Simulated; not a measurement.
# Ba2Ti2O6, r2SCAN +U: a self-consistent calculation at fixed positions

Program: an electronic-structure code (development build), plane waves with its own PAW datasets. The cell matches entry 9014230 of the Crystallography Open Database, at 1.011 times its volume per atom.

## Input

Lengths are in Å, energies in eV and positions fractional. Keys for the starting density, mixing and convergence are left out.

```yaml
crystal:
  lattice:
    - [4.02889946, 4.01766007, 0.0]
    - [4.00646082, -4.01766007, 0.0]
    - [0.01121932, 0.01118921, 4.01765004]
  atoms:
    - { symbol: Ba, position: [0.0, 0.0, 0.0] }
    - { symbol: Ba, position: [0.5, 0.5, 0.0] }
    - { symbol: Ti, position: [0.488, 0.0, 0.488] }
    - { symbol: Ti, position: [0.988, 0.5, 0.488] }
    - { symbol: O, position: [0.0116, 0.5, 0.0195] }
    - { symbol: O, position: [0.5116, 0.0, 0.0195] }
    - { symbol: O, position: [0.26555, 0.75395, 0.5116] }
    - { symbol: O, position: [0.76555, 0.25395, 0.5116] }
    - { symbol: O, position: [0.26555, 0.24605, 0.5116] }
    - { symbol: O, position: [0.76555, 0.74605, 0.5116] }
kpoints:
  mp_grid: { grid: [3, 3, 5], shift: [0.0, 0.0, 0.5] }
magnetization:
  spin_polarized: true
scf:
  occupations: { method: cold, width: 0.1009 }
hamiltonian:
  pseudopotentials: { kind: paw }
  xc: r2scan
  hubbard:
    projectors: all-electron-ortho-atomic
    sites: [{ species: Ti, l: d, u_eff: 4.75 }]
basis:
  ecutwfc: 500
```

## Result

- Free energy: -20359.6322 eV per cell, -2035.9632 eV per atom (its zero depends on the PAW datasets)
- Energy extrapolated to zero smearing: -20359.6322 eV per cell
- Valence electrons: 80
- k-points at the start of the run: 16
- Spin: collinear, with every site's spin moment under 0.01 μB

Electrons near each atom are the smooth valence density's integral over a sphere (radii in Å: Ba 1.40, Ti 1.40, O 0.95). The spheres may overlap, only waves up to 11 Å⁻¹ are summed, and the values aren't ionic charges.

| Atom | Electrons |
|---|---|
| Ba 1 | 7.44 |
| Ba 2 | 7.44 |
| Ti 3 | 11.69 |
| Ti 4 | 11.69 |
| O 5 | 5.78 |
| O 6 | 5.78 |
| O 7 | 5.77 |
| O 8 | 5.77 |
| O 9 | 5.77 |
| O 10 | 5.77 |

Long-wave Fourier components of the smooth valence density, as its integral over the cell times exp(-iG·r), in electrons:

| h k l | d, Å | Re | Im |
|---|---|---|---|
| 0 0 1 | 4.018 | -16.9 | -1.08 |
| 1 -1 0 | 4.018 | -16.9 | -1.08 |
| 1 1 0 | 4.018 | -16.9 | -1.08 |
| 1 -1 1 | 2.845 | 11.0 | 4.28 |
| 1 1 1 | 2.845 | 11.0 | 4.28 |
| 2 0 0 | 2.845 | 11.0 | 4.28 |
| 1 1 -1 | 2.837 | 10.8 | 0.00 |
| 1 -1 -1 | 2.837 | 10.8 | 0.00 |
| 0 2 0 | 2.837 | 10.8 | 0.00 |
| 2 0 1 | 2.326 | 14.0 | -8.55 |
| 0 2 1 | 2.317 | 14.4 | -2.86 |
| 0 2 -1 | 2.317 | 14.4 | 2.86 |
| 2 0 -1 | 2.317 | 14.4 | -2.86 |
| 0 0 2 | 2.009 | 29.5 | -1.92 |

This state isn't known to be the ground state.
